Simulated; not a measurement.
# F, PBE: a self-consistent calculation at fixed positions

Program: an electronic-structure code (development build), plane waves with its own PAW datasets. The system is an isolated atom, molecule or cluster in a periodic box.

## Input

Lengths are in Å, energies in eV and positions fractional. Keys for the starting density, mixing and convergence are left out.

```yaml
crystal:
  lattice:
    - [8.427685, 0.0, 0.0]
    - [0.0, 6.251329, 0.0]
    - [0.0, 0.0, 7.27479]
  atoms:
    - { symbol: F, position: [0.167191, 0.854336, 0.563822] }
kpoints:
  mp_grid: { grid: [1, 1, 1], shift: [0.0, 0.0, 0.0] }
magnetization:
  spin_polarized: false
scf:
  occupations: { method: fermi_dirac }
  lower_state_search: "off"
hamiltonian:
  pseudopotentials: { kind: paw }
  xc: pbe
basis:
  ecutwfc: 420
```

## Result

- Free energy: -804.0282 eV per cell, -804.0282 eV per atom (its zero depends on the PAW datasets)
- Energy extrapolated to zero smearing: -803.8931 eV per cell
- Valence electrons: 7
- k-points at the start of the run: 1
- Spin: not polarised

Electrons near each atom are the smooth valence density's integral over a sphere (radii in Å: F 0.96). The spheres may overlap, only waves up to 11 Å⁻¹ are summed, and the values aren't ionic charges.

| Atom | Electrons |
|---|---|
| F 1 | 6.24 |

Long-wave Fourier components of the smooth valence density, as its integral over the cell times exp(-iG·r), in electrons:

| h k l | d, Å | Re | Im |
|---|---|---|---|
| 1 0 0 | 8.428 | 3.35 | -5.84 |
| 0 0 1 | 7.275 | -6.12 | 2.59 |
| 0 1 0 | 6.251 | 3.98 | 5.17 |
| 1 0 1 | 5.507 | -0.76 | 6.35 |
| 1 0 -1 | 5.507 | -5.09 | 3.87 |
| 1 1 0 | 5.021 | 6.22 | -0.85 |
| 1 -1 0 | 5.021 | -2.42 | -5.80 |
| 0 1 1 | 4.741 | -5.40 | -3.05 |
| 0 1 -1 | 4.741 | -1.56 | -6.00 |
| 2 0 0 | 4.214 | -3.04 | -5.19 |
| 1 1 1 | 4.132 | -5.14 | 3.06 |
| 1 1 -1 | 4.132 | -5.77 | -1.57 |
| 1 -1 1 | 4.132 | 4.27 | 4.18 |
| 1 -1 -1 | 4.132 | -0.04 | 5.98 |

This state isn't known to be the ground state.
